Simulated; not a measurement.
# Ni10Yb2, PBE: a self-consistent calculation at fixed positions

Program: an electronic-structure code (development build), plane waves with its own PAW datasets. The cell matches entry 1538923 of the Crystallography Open Database, at 1.008 times its volume per atom.

## Input

Lengths are in Å, energies in eV and positions fractional. Keys for the starting density, mixing and convergence are left out.

```yaml
crystal:
  lattice:
    - [2.41930043, 4.19035267, 0.0]
    - [-2.41930043, 4.19035267, 3.98638148]
    - [4.83860087, 0.0, 3.98638148]
  atoms:
    - { symbol: Ni, position: [0.0, 0.0, 0.5], spin: 2.0 }
    - { symbol: Ni, position: [0.5, 0.5, 0.0], spin: 2.0 }
    - { symbol: Ni, position: [0.25, 0.25, 0.25], spin: 2.0 }
    - { symbol: Ni, position: [0.75, 0.75, 0.75], spin: 2.0 }
    - { symbol: Ni, position: [0.0, 0.5, 0.0], spin: 2.0 }
    - { symbol: Ni, position: [0.5, 0.0, 0.5], spin: 2.0 }
    - { symbol: Ni, position: [0.0, 0.6667, 0.3333], spin: 2.0 }
    - { symbol: Ni, position: [0.5, 0.1667, 0.8333], spin: 2.0 }
    - { symbol: Ni, position: [0.49995, 0.83335, 0.16665], spin: 2.0 }
    - { symbol: Ni, position: [0.99995, 0.33335, 0.66665], spin: 2.0 }
    - { symbol: Yb, position: [0.0, 0.0, 0.0], spin: 1.0 }
    - { symbol: Yb, position: [0.5, 0.5, 0.5], spin: 1.0 }
kpoints:
  mp_grid: { grid: [4, 3, 3], shift: [0.0, 0.5, 0.5] }
magnetization:
  spin_polarized: true
scf:
  occupations: { method: fermi_dirac }
hamiltonian:
  pseudopotentials: { kind: paw }
  xc: pbe
basis:
  ecutwfc: 420
```

## Result

- Free energy: -85989.9762 eV per cell, -7165.8313 eV per atom (its zero depends on the PAW datasets)
- Energy extrapolated to zero smearing: -85989.5875 eV per cell
- Valence electrons: 228
- k-points at the start of the run: 19
- Spin: collinear

Electrons near each atom are the smooth valence density's integral over a sphere (radii in Å: Ni 1.38, Yb 1.40). The spheres may overlap, only waves up to 11 Å⁻¹ are summed, and the values aren't ionic charges. The spin moments are the program's own, from other spheres that don't overlap.

| Atom | Electrons | Spin moment, μB |
|---|---|---|
| Ni 1 | 17.96 | 0.39 |
| Ni 2 | 17.96 | 0.39 |
| Ni 3 | 17.95 | 0.38 |
| Ni 4 | 17.95 | 0.38 |
| Ni 5 | 17.95 | 0.39 |
| Ni 6 | 17.95 | 0.39 |
| Ni 7 | 17.93 | 0.34 |
| Ni 8 | 17.93 | 0.34 |
| Ni 9 | 17.93 | 0.34 |
| Ni 10 | 17.93 | 0.34 |
| Yb 11 | 22.13 | 0.33 |
| Yb 12 | 22.13 | 0.33 |

Long-wave Fourier components of the smooth valence density, as its integral over the cell times exp(-iG·r), in electrons:

| h k l | d, Å | Re | Im |
|---|---|---|---|
| 1 1 0 | 4.190 | -23.2 | 0.00 |
| 0 1 -1 | 4.190 | -23.3 | 0.01 |
| 1 0 1 | 4.190 | -23.3 | -0.01 |
| 0 1 1 | 3.986 | 7.49 | 0.00 |
| 1 0 -1 | 2.888 | 32.0 | 0.00 |
| 1 2 1 | 2.888 | 32.0 | 0.00 |
| 0 2 0 | 2.888 | 32.0 | 0.01 |
| 0 0 2 | 2.888 | 32.0 | -0.01 |
| 1 -1 0 | 2.888 | 32.0 | -0.01 |
| 1 1 2 | 2.888 | 32.0 | -0.01 |
| 1 2 -1 | 2.419 | 52.2 | -0.02 |
| 2 1 1 | 2.419 | 52.2 | 0.02 |
| 1 -1 2 | 2.419 | 52.2 | 0.03 |
| 2 2 0 | 2.095 | 68.1 | 0.00 |

This state isn't known to be the ground state.
